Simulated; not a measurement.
# YTe, PBE0 with spin-orbit coupling: a self-consistent calculation at fixed positions

Program: an electronic-structure code (development build), plane waves with its own PAW datasets. The cell is strained, with displaced atoms. It was generated, and needn't be a real material.

## Input

Lengths are in Å, energies in eV and positions fractional. Keys for the starting density, mixing and convergence are left out.

```yaml
crystal:
  lattice:
    - [0.083401, 3.124126, 3.112149]
    - [3.145885, 0.037072, 3.158478]
    - [3.098231, 3.122801, 0.084726]
  atoms:
    - { symbol: "Y", position: [0.493089, 0.504652, 0.466107] }
    - { symbol: Te, position: [0.028145, 0.943081, 0.969964] }
kpoints:
  mp_grid: { grid: [3, 3, 3], shift: [0, 0, 0] }
magnetization:
  noncollinear: true
  spin_orbit: true
scf:
  occupations: { method: fermi_dirac }
hamiltonian:
  pseudopotentials: { kind: paw_fr }
  xc: pbe0
basis:
  ecutwfc: 420
```

## Result

The hybrid ran on the mesh above. Its free energy and density were then corrected to a 5×5×5 mesh, by adding the change that a PBE run showed between the two meshes.

- Free energy: -10834.0787 eV per cell, -5417.0393 eV per atom (its zero depends on the PAW datasets)
- Valence electrons: 27
- k-points at the start of the run: 14
- Spin: spinor wavefunctions, with every site's spin moment under 0.01 μB

Electrons near each atom are the smooth valence density's integral over a sphere (radii in Å: Y 1.40, Te 1.40). The spheres may overlap, only waves up to 11 Å⁻¹ are summed, and the values aren't ionic charges.

| Atom | Electrons |
|---|---|
| Y 1 | 8.83 |
| Te 2 | 14.30 |

Long-wave Fourier components of the smooth valence density, as its integral over the cell times exp(-iG·r), in electrons:

| h k l | d, Å | Re | Im |
|---|---|---|---|
| 1 1 1 | 3.650 | 4.08 | 2.56 |
| 0 1 0 | 3.593 | 3.89 | 4.02 |
| 1 0 0 | 3.521 | 4.42 | -2.18 |
| 0 0 1 | 3.519 | 4.53 | 0.71 |
| 1 0 1 | 3.105 | 14.9 | 1.49 |
| 1 1 0 | 3.091 | 14.8 | 1.79 |
| 0 1 1 | 3.078 | 13.4 | 5.94 |
| 1 2 1 | 2.229 | 8.51 | 5.25 |
| 2 1 1 | 2.204 | 9.91 | 2.20 |
| 1 1 2 | 2.198 | 8.76 | 5.01 |
| 0 1 -1 | 2.177 | 9.83 | 0.33 |
| 1 -1 0 | 2.174 | 9.05 | -3.16 |
| 1 0 -1 | 2.136 | 9.24 | -2.87 |
| 2 2 1 | 1.894 | 2.20 | 2.25 |

This state isn't known to be the ground state.
